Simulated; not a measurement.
# Ge2Au2La2, a composed functional: a self-consistent calculation at fixed positions

Program: an electronic-structure code (development build), plane waves with its own PAW datasets. The cell is a known structure type with other elements put in, at an estimated volume, with no exact symmetry. It was generated, and needn't be a real material.

## Input

Lengths are in Å, energies in eV and positions fractional. Keys for the starting density, mixing and convergence are left out.

```yaml
crystal:
  lattice:
    - [2.23759382, 3.88040832, -0.05525834]
    - [-2.18820452, 3.85189296, -0.00281979]
    - [-0.0908385, -0.05808505, 7.62674767]
  atoms:
    - { symbol: Ge, position: [0.289381, 0.320851, 0.46291] }
    - { symbol: Ge, position: [0.721499, 0.598529, 0.981598] }
    - { symbol: Au, position: [0.343314, 0.325098, 0.01837] }
    - { symbol: Au, position: [0.734013, 0.629539, 0.509303] }
    - { symbol: La, position: [0.977923, 0.021266, 0.261559] }
    - { symbol: La, position: [0.044868, 0.003182, 0.744208] }
kpoints:
  mp_grid: { grid: [5, 5, 3], shift: [0.5, 0.5, 0.5] }
magnetization:
  spin_polarized: false
scf:
  occupations: { method: fermi_dirac }
  lower_state_search: "off"
hamiltonian:
  pseudopotentials: { kind: paw }
  xc: { exchange: r2scan, correlation: pbe }
basis:
  ecutwfc: 500
```

## Result

- Free energy: -47459.8925 eV per cell, -7909.9821 eV per atom (its zero depends on the PAW datasets)
- Energy extrapolated to zero smearing: -47459.8789 eV per cell
- Valence electrons: 88
- k-points at the start of the run: 38
- Spin: not polarised

Electrons near each atom are the smooth valence density's integral over a sphere (radii in Å: Ge 1.40, Au 1.40, La 1.40). The spheres may overlap, only waves up to 11 Å⁻¹ are summed, and the values aren't ionic charges.

| Atom | Electrons |
|---|---|
| Ge 1 | 13.55 |
| Ge 2 | 13.27 |
| Au 3 | 18.07 |
| Au 4 | 18.22 |
| La 5 | 8.31 |
| La 6 | 8.23 |

Long-wave Fourier components of the smooth valence density, as the integral over the cell of the density times exp(-iG·r), in electrons:

| h k l | d, Å | Re | Im |
|---|---|---|---|
| 0 0 1 | 7.625 | -0.79 | -2.51 |
| 1 1 0 | 3.866 | -18.2 | -3.01 |
| 1 0 0 | 3.861 | -2.79 | 1.64 |
| 0 1 0 | 3.820 | -18.5 | -6.76 |
| 0 0 2 | 3.812 | 36.7 | 3.10 |
| 1 0 -1 | 3.484 | -2.26 | -4.70 |
| 1 1 -1 | 3.469 | -1.06 | 3.96 |
| 0 1 1 | 3.433 | -6.95 | -5.49 |
| 1 1 1 | 3.427 | 11.1 | 6.64 |
| 1 0 1 | 3.406 | -9.31 | -2.61 |
| 0 1 -1 | 3.397 | 3.81 | -5.87 |
| 1 0 -2 | 2.752 | -18.0 | 2.90 |
| 1 1 -2 | 2.735 | -29.0 | 1.01 |
| 0 1 2 | 2.716 | -27.9 | -4.61 |

This state isn't known to be the ground state.
